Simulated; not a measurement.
# Tl4P2Hf2S8, r2SCAN: a self-consistent calculation at fixed positions

Program: an electronic-structure code (development build), plane waves with its own PAW datasets. The cell is a known structure type with other elements put in, at an estimated volume. It was generated, and needn't be a real material.

## Input

Lengths are in Å, energies in eV and positions fractional. Keys for the starting density, mixing and convergence are left out.

```yaml
crystal:
  lattice:
    - [0.0, 8.043102, 0.0]
    - [7.563234, -4.021551, 0.0]
    - [2.164886, 0.0, -6.194073]
  atoms:
    - { symbol: Tl, position: [0.62371, 0.49846, 0.76947] }
    - { symbol: Tl, position: [0.12525, 0.50154, 0.73053] }
    - { symbol: Tl, position: [0.37629, 0.50154, 0.23053] }
    - { symbol: Tl, position: [0.87475, 0.49846, 0.26947] }
    - { symbol: P, position: [0.62321, 0.0, 0.75] }
    - { symbol: P, position: [0.37679, 0.0, 0.25] }
    - { symbol: Hf, position: [0.12089, 0.0, 0.75] }
    - { symbol: Hf, position: [0.87911, 0.0, 0.25] }
    - { symbol: S, position: [0.1977, 0.1916, 0.9972] }
    - { symbol: S, position: [0.0061, 0.8084, 0.5028] }
    - { symbol: S, position: [0.8023, 0.8084, 0.0028] }
    - { symbol: S, position: [0.9939, 0.1916, 0.4972] }
    - { symbol: S, position: [0.4434, 0.2138, 0.5362] }
    - { symbol: S, position: [0.2296, 0.7862, 0.9638] }
    - { symbol: S, position: [0.5566, 0.7862, 0.4638] }
    - { symbol: S, position: [0.7704, 0.2138, 0.0362] }
kpoints:
  mp_grid: { grid: [3, 3, 3], shift: [0.0, 0.5, 0.0] }
magnetization:
  spin_polarized: false
scf:
  occupations: { method: methfessel_paxton, width: 0.2343 }
  lower_state_search: "off"
hamiltonian:
  pseudopotentials: { kind: paw }
  xc: r2scan
basis:
  ecutwfc: 500
```

## Result

- Free energy: -86073.6603 eV per cell, -5379.6038 eV per atom (its zero depends on the PAW datasets)
- Energy extrapolated to zero smearing: -86073.6544 eV per cell
- Valence electrons: 162
- k-points at the start of the run: 10
- Spin: not polarised

Electrons near each atom are the smooth valence density's integral over a sphere (radii in Å: Tl 1.40, P 1.39, Hf 1.40, S 1.32). The spheres may overlap, only waves up to 11 Å⁻¹ are summed, and the values aren't ionic charges.

| Atom | Electrons |
|---|---|
| Tl 1 | 11.19 |
| Tl 2 | 11.19 |
| Tl 3 | 11.19 |
| Tl 4 | 11.19 |
| P 5 | 3.74 |
| P 6 | 3.74 |
| Hf 7 | 24.04 |
| Hf 8 | 24.04 |
| S 9 | 5.41 |
| S 10 | 5.41 |
| S 11 | 5.41 |
| S 12 | 5.41 |
| S 13 | 5.27 |
| S 14 | 5.27 |
| S 15 | 5.27 |
| S 16 | 5.27 |

Long-wave Fourier components of the smooth valence density, as its integral over the cell times exp(-iG·r), in electrons:

| h k l | d, Å | Re | Im |
|---|---|---|---|
| 0 1 0 | 7.140 | 22.5 | 0.00 |
| 1 0 0 | 7.008 | 33.7 | 0.00 |
| 1 -1 0 | 7.008 | 33.7 | 0.00 |
| 1 0 1 | 5.066 | 28.4 | 0.00 |
| 1 -1 -1 | 5.066 | -28.4 | 0.00 |
| 1 0 -1 | 4.308 | -27.7 | 0.00 |
| 1 -1 1 | 4.308 | 27.7 | 0.00 |
| 1 1 0 | 4.096 | 26.6 | 0.00 |
| 1 -2 0 | 4.096 | 26.6 | 0.00 |
| 2 -1 0 | 4.022 | -0.74 | 0.00 |
| 1 1 1 | 3.975 | 28.1 | 0.00 |
| 1 -2 -1 | 3.975 | -28.1 | 0.00 |
| 0 2 0 | 3.570 | 52.9 | 0.00 |
| 2 0 0 | 3.504 | 2.25 | 0.00 |

This state isn't known to be the ground state.
